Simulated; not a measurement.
# S4CdAl2, PBE: a self-consistent calculation at fixed positions

Program: an electronic-structure code (development build), plane waves with its own PAW datasets. The cell is a known structure type with other elements put in, then strained and with its atoms displaced. It was generated, and needn't be a real material.

## Input

Lengths are in Å, energies in eV and positions fractional. Keys for the starting density, mixing and convergence are left out.

```yaml
crystal:
  lattice:
    - [0.00825, 5.336566, -0.002152]
    - [5.361552, 0.00825, -0.007736]
    - [2.692758, 2.674594, -5.481358]
  atoms:
    - { symbol: S, position: [0.399367, 0.3617, 0.768315] }
    - { symbol: S, position: [0.613055, 0.146243, 0.258919] }
    - { symbol: S, position: [0.855781, 0.856613, 0.762865] }
    - { symbol: S, position: [0.141972, 0.628768, 0.253978] }
    - { symbol: Cd, position: [0.031093, 0.018872, 0.006907] }
    - { symbol: Al, position: [0.718708, 0.281448, 0.500317] }
    - { symbol: Al, position: [0.496438, 0.514181, 0.987623] }
kpoints:
  mp_grid: { grid: [4, 4, 4], shift: [0.0, 0.0, 0.5] }
magnetization:
  spin_polarized: false
scf:
  occupations: { method: fermi_dirac }
  lower_state_search: "off"
hamiltonian:
  pseudopotentials: { kind: paw }
  xc: pbe
basis:
  ecutwfc: 420
```

## Result

- Free energy: -12943.1003 eV per cell, -1849.0143 eV per atom (its zero depends on the PAW datasets)
- Energy extrapolated to zero smearing: -12943.1003 eV per cell
- Valence electrons: 50
- k-points at the start of the run: 32
- Spin: not polarised

Electrons near each atom are the smooth valence density's integral over a sphere (radii in Å: S 1.32, Cd 1.40, Al 1.40). The spheres may overlap, only waves up to 11 Å⁻¹ are summed, and the values aren't ionic charges.

| Atom | Electrons |
|---|---|
| S 1 | 5.75 |
| S 2 | 5.44 |
| S 3 | 5.40 |
| S 4 | 5.47 |
| Cd 5 | 19.08 |
| Al 6 | 2.34 |
| Al 7 | 2.57 |

Long-wave Fourier components of the smooth valence density, as its integral over the cell times exp(-iG·r), in electrons:

| h k l | d, Å | Re | Im |
|---|---|---|---|
| 0 0 1 | 5.476 | 17.9 | -0.66 |
| 0 1 1 | 4.821 | 14.7 | -1.00 |
| 0 1 0 | 4.810 | 14.4 | -3.38 |
| 1 0 1 | 4.799 | 13.5 | -5.75 |
| 1 0 0 | 4.796 | 13.3 | -1.56 |
| 1 1 1 | 3.788 | 14.2 | -6.26 |
| 1 -1 0 | 3.776 | 15.2 | -2.71 |
| 1 1 2 | 3.119 | 12.1 | -16.6 |
| 1 1 0 | 3.112 | 14.2 | 7.00 |
| 1 -1 -1 | 3.111 | 15.2 | -11.5 |
| 1 -1 1 | 3.107 | 15.7 | 9.76 |
| 0 1 2 | 3.022 | 13.3 | -2.93 |
| 1 0 2 | 3.014 | 13.2 | -4.12 |
| 0 1 -1 | 3.014 | 13.2 | -0.72 |

This state isn't known to be the ground state.
